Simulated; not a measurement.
# Mg4RhSi2, LDA +U with spin-orbit coupling: a self-consistent calculation at fixed positions

Program: an electronic-structure code (development build), plane waves with its own PAW datasets. The cell is a crystal's, with a point defect. It was generated, and needn't be a real material.

## Input

Lengths are in Å, energies in eV and positions fractional. Keys for the starting density, mixing and convergence are left out.

```yaml
crystal:
  lattice:
    - [2.22099, 3.778158, -0.052066]
    - [-1.998285, 3.649579, -0.08536]
    - [0.066854, -0.159321, 8.32197]
  atoms:
    - { symbol: Mg, position: [0.3535, 0.315138, 0.610763] }
    - { symbol: Mg, position: [0.653405, 0.615849, 0.094939] }
    - { symbol: Mg, position: [0.301652, 0.420619, 0.96235] }
    - { symbol: Mg, position: [0.705527, 0.651861, 0.389213] }
    - { symbol: Rh, position: [0.368181, 0.338935, 0.299585], spin: 1, spin_axis: [0.00803, -0.01914, 0.99978] }
    - { symbol: Si, position: [0.022645, 0.971791, 0.267259] }
    - { symbol: Si, position: [0.957763, 0.95551, 0.737596] }
kpoints:
  mp_grid: { grid: [5, 5, 2], shift: [0.5, 0.0, 0.5] }
magnetization:
  noncollinear: true
  spin_orbit: true
scf:
  occupations: { method: cold, width: 0.1845 }
hamiltonian:
  pseudopotentials: { kind: paw_fr }
  xc: lda
  hubbard:
    projectors: all-electron-ortho-atomic
    sites: [{ species: Rh, l: d, u_eff: 2.6 }]
basis:
  ecutwfc: 420
```

## Result

- Free energy: -15102.1238 eV per cell, -2157.4463 eV per atom (its zero depends on the PAW datasets)
- Energy extrapolated to zero smearing: -15102.1248 eV per cell
- Valence electrons: 65
- k-points at the start of the run: 50
- Spin: spinor wavefunctions, with every site's spin moment under 0.01 μB

Electrons near each atom are the smooth valence density's integral over a sphere (radii in Å: Mg 1.40, Rh 1.40, Si 1.40). The spheres may overlap, only waves up to 11 Å⁻¹ are summed, and the values aren't ionic charges.

| Atom | Electrons |
|---|---|
| Mg 1 | 9.18 |
| Mg 2 | 9.18 |
| Mg 3 | 9.05 |
| Mg 4 | 9.43 |
| Rh 5 | 16.71 |
| Si 6 | 3.57 |
| Si 7 | 3.05 |

Eigenvalues of the Hubbard occupation matrices (spin and orbital together):

- Rh 5 4d: 0.86 0.86 0.88 0.88 0.89 0.89 0.90 0.90 0.91 0.91

Long-wave Fourier components of the smooth valence density, as its integral over the cell times exp(-iG·r), in electrons:

| h k l | d, Å | Re | Im |
|---|---|---|---|
| 0 0 1 | 8.317 | -3.09 | -18.2 |
| 0 0 2 | 4.158 | -2.02 | 4.17 |
| 1 0 0 | 3.763 | -18.9 | -8.80 |
| 1 1 0 | 3.707 | -10.9 | 13.8 |
| 0 1 0 | 3.571 | -23.3 | -9.00 |
| 1 1 -1 | 3.435 | 8.84 | -6.87 |
| 1 0 -1 | 3.433 | -3.16 | -8.00 |
| 1 0 1 | 3.423 | 6.05 | 7.86 |
| 1 1 1 | 3.338 | 1.41 | 0.55 |
| 0 1 -1 | 3.322 | -5.92 | -4.12 |
| 0 1 1 | 3.242 | -1.33 | 12.4 |
| 1 1 -2 | 2.821 | 1.81 | -2.51 |
| 1 0 -2 | 2.795 | -1.09 | 1.40 |
| 1 0 2 | 2.785 | 0.26 | 3.27 |

This state isn't known to be the ground state.
